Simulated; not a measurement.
# ThIn3, HSE06: a self-consistent calculation at fixed positions

Program: an electronic-structure code (development build), plane waves with its own PAW datasets. The cell is strained, with displaced atoms. It was generated, and needn't be a real material.

## Input

Lengths are in Å, energies in eV and positions fractional. Keys for the starting density, mixing and convergence are left out.

```yaml
crystal:
  lattice:
    - [5.004, 0.058365, 0.011221]
    - [0.058365, 5.008759, 0.01577]
    - [0.011221, 0.01577, 4.999807]
  atoms:
    - { symbol: Th, position: [0.962548, 0.966188, 0.980879] }
    - { symbol: In, position: [0.056418, 0.497529, 0.467553] }
    - { symbol: In, position: [0.492495, 0.02243, 0.507435] }
    - { symbol: In, position: [0.493052, 0.443826, 0.010415] }
kpoints:
  mp_grid: { grid: [2, 2, 2], shift: [0, 0, 0] }
magnetization:
  spin_polarized: false
scf:
  occupations: { method: fermi_dirac }
hamiltonian:
  pseudopotentials: { kind: paw }
  xc: hse06
basis:
  ecutwfc: 420
```

## Result

The hybrid ran on the mesh above. Its free energy and density were then corrected to a 4×4×4 mesh, by adding the change that a PBE run showed between the two meshes.

- Free energy: -30042.0913 eV per cell, -7510.5228 eV per atom (its zero depends on the PAW datasets)
- Valence electrons: 51
- k-points at the start of the run: 8
- Spin: not polarised

Electrons near each atom are the smooth valence density's integral over a sphere (radii in Å: Th 1.40, In 1.40). The spheres may overlap, only waves up to 11 Å⁻¹ are summed, and the values aren't ionic charges.

| Atom | Electrons |
|---|---|
| Th 1 | 8.33 |
| In 2 | 11.36 |
| In 3 | 11.38 |
| In 4 | 11.38 |

Long-wave Fourier components of the smooth valence density, as its integral over the cell times exp(-iG·r), in electrons:

| h k l | d, Å | Re | Im |
|---|---|---|---|
| 0 1 0 | 5.008 | -2.49 | -3.62 |
| 1 0 0 | 5.003 | -3.71 | -2.75 |
| 0 0 1 | 5.000 | -2.73 | -1.38 |
| 1 1 0 | 3.581 | -4.31 | 9.22 |
| 0 1 1 | 3.549 | -3.71 | 2.63 |
| 1 0 1 | 3.544 | -3.96 | 3.18 |
| 1 0 -1 | 3.529 | -2.44 | 4.99 |
| 0 1 -1 | 3.527 | -3.16 | -3.88 |
| 1 -1 0 | 3.499 | -3.46 | -0.98 |
| 1 1 1 | 2.922 | 24.5 | 2.21 |
| 1 1 -1 | 2.901 | 23.3 | 0.23 |
| 1 -1 -1 | 2.868 | 23.4 | -4.31 |
| 1 -1 1 | 2.865 | 24.2 | -2.35 |
| 0 2 0 | 2.504 | 19.3 | 3.47 |

This state isn't known to be the ground state.
